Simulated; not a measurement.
# CdCo2FeN, HSE06: a self-consistent calculation at fixed positions

Program: an electronic-structure code (development build), plane waves with its own PAW datasets. The cell is a crystal's, with a point defect. It was generated, and needn't be a real material.

## Input

Lengths are in Å, energies in eV and positions fractional. Keys for the starting density, mixing and convergence are left out.

```yaml
crystal:
  lattice:
    - [3.788631, 0.055111, -0.034044]
    - [0.055111, 3.697844, 0.026086]
    - [-0.034044, 0.026086, 3.814943]
  atoms:
    - { symbol: Cd, position: [0.992686, 0.985283, 0.988525], spin: 0.0 }
    - { symbol: Co, position: [0.997887, 0.52123, 0.49898], spin: 3.0 }
    - { symbol: Co, position: [0.50492, 0.012658, 0.465831], spin: 3.0 }
    - { symbol: Fe, position: [0.481786, 0.508338, 0.990354], spin: 4.0 }
    - { symbol: "N", position: [0.51047, 0.505379, 0.498395], spin: 0.0 }
kpoints:
  mp_grid: { grid: [5, 5, 5], shift: [0, 0, 0] }
magnetization:
  spin_polarized: true
scf:
  occupations: { method: fermi_dirac, width: 0.1151 }
hamiltonian:
  pseudopotentials: { kind: paw }
  xc: hse06
basis:
  ecutwfc: 420
```

## Result

- Free energy: -23368.5565 eV per cell, -4673.7113 eV per atom (its zero depends on the PAW datasets)
- Energy extrapolated to zero smearing: -23368.5307 eV per cell
- Valence electrons: 75
- k-points at the start of the run: 63
- Spin: collinear
- Total spin moment of the cell: about 5.3 μB

Electrons near each atom are the smooth valence density's integral over a sphere (radii in Å: Cd 1.40, Co 1.39, Fe 1.40, N 1.02). The spheres may overlap, only waves up to 11 Å⁻¹ are summed, and the values aren't ionic charges. The spin moments are the program's own, from other spheres that don't overlap.

| Atom | Electrons | Spin moment, μB |
|---|---|---|
| Cd 1 | 19.22 | -0.06 |
| Co 2 | 17.45 | 1.39 |
| Co 3 | 17.59 | 1.38 |
| Fe 4 | 16.37 | 2.39 |
| N 5 | 5.30 | 0.08 |

Long-wave Fourier components of the smooth valence density, as its integral over the cell times exp(-iG·r), in electrons:

| h k l | d, Å | Re | Im |
|---|---|---|---|
| 0 0 1 | 3.814 | -3.28 | -1.23 |
| 1 0 0 | 3.787 | -1.16 | 0.11 |
| 0 1 0 | 3.696 | -1.20 | 2.94 |
| 1 0 -1 | 2.712 | 4.39 | -4.15 |
| 1 1 0 | 2.685 | 2.32 | 4.82 |
| 0 1 1 | 2.674 | 4.51 | -1.25 |
| 1 0 1 | 2.663 | 4.53 | 1.34 |
| 0 1 -1 | 2.636 | 5.05 | 3.11 |
| 1 -1 0 | 2.607 | 2.10 | -1.22 |
| 1 1 -1 | 2.198 | 37.0 | -3.65 |
| 1 1 1 | 2.193 | 37.2 | 3.38 |
| 1 -1 -1 | 2.175 | 37.1 | -0.39 |
| 1 -1 1 | 2.130 | 36.1 | 6.50 |
| 0 0 2 | 1.907 | 36.0 | 6.19 |

This state isn't known to be the ground state. A hybrid can settle in a wrong state on a partly filled d or f shell, so these values are doubtful.
